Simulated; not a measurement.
# TaO3Eu, r2SCAN: a self-consistent calculation at fixed positions

Program: an electronic-structure code (development build), plane waves with its own PAW datasets. The cell is a known structure type with other elements put in, then strained and with its atoms displaced. It was generated, and needn't be a real material.

## Input

Lengths are in Å, energies in eV and positions fractional. Keys for the starting density, mixing and convergence are left out.

```yaml
crystal:
  lattice:
    - [3.890016, 0.04864, -0.044476]
    - [0.04864, 3.886597, 0.100033]
    - [-0.044476, 0.100033, 3.86865]
  atoms:
    - { symbol: Ta, position: [0.511642, 0.502717, 0.512866] }
    - { symbol: O, position: [0.514937, 0.494108, 0.996675] }
    - { symbol: O, position: [0.033562, 0.502748, 0.476041] }
    - { symbol: O, position: [0.495553, 0.978778, 0.499455] }
    - { symbol: Eu, position: [0.98946, 0.992119, 0.990809] }
kpoints:
  mp_grid: { grid: [5, 5, 5], shift: [0.0, 0.0, 0.0] }
magnetization:
  spin_polarized: false
scf:
  occupations: { method: tetrahedron }
  lower_state_search: standard
hamiltonian:
  pseudopotentials: { kind: paw }
  xc: r2scan
basis:
  ecutwfc: 500
```

## Result

- Free energy: -20429.2094 eV per cell, -4085.8419 eV per atom (its zero depends on the PAW datasets)
- Valence electrons: 48
- k-points at the start of the run: 63
- Spin: not polarised

Electrons near each atom are the smooth valence density's integral over a sphere (radii in Å: Ta 1.40, O 0.95, Eu 1.40). The spheres may overlap, only waves up to 11 Å⁻¹ are summed, and the values aren't ionic charges.

| Atom | Electrons |
|---|---|
| Ta 1 | 12.68 |
| O 2 | 5.92 |
| O 3 | 5.91 |
| O 4 | 5.91 |
| Eu 5 | 14.88 |

Long-wave Fourier components of the smooth valence density, as its integral over the cell times exp(-iG·r), in electrons:

| h k l | d, Å | Re | Im |
|---|---|---|---|
| 1 0 0 | 3.888 | -1.77 | 0.69 |
| 0 1 0 | 3.882 | -1.72 | 1.30 |
| 0 0 1 | 3.864 | -1.60 | 0.69 |
| 0 1 1 | 2.813 | 10.9 | 0.12 |
| 1 1 0 | 2.783 | 10.9 | 0.55 |
| 1 0 -1 | 2.774 | 11.1 | 2.26 |
| 1 -1 0 | 2.712 | 10.5 | 0.55 |
| 1 0 1 | 2.709 | 10.3 | 0.92 |
| 0 1 -1 | 2.670 | 10.2 | -1.03 |
| 1 1 1 | 2.280 | 13.5 | 2.23 |
| 1 -1 -1 | 2.277 | 13.3 | -2.58 |
| 1 1 -1 | 2.237 | 13.0 | -0.59 |
| 1 -1 1 | 2.167 | 12.9 | 0.18 |
| 2 0 0 | 1.944 | 17.5 | -1.33 |

This state isn't known to be the ground state.
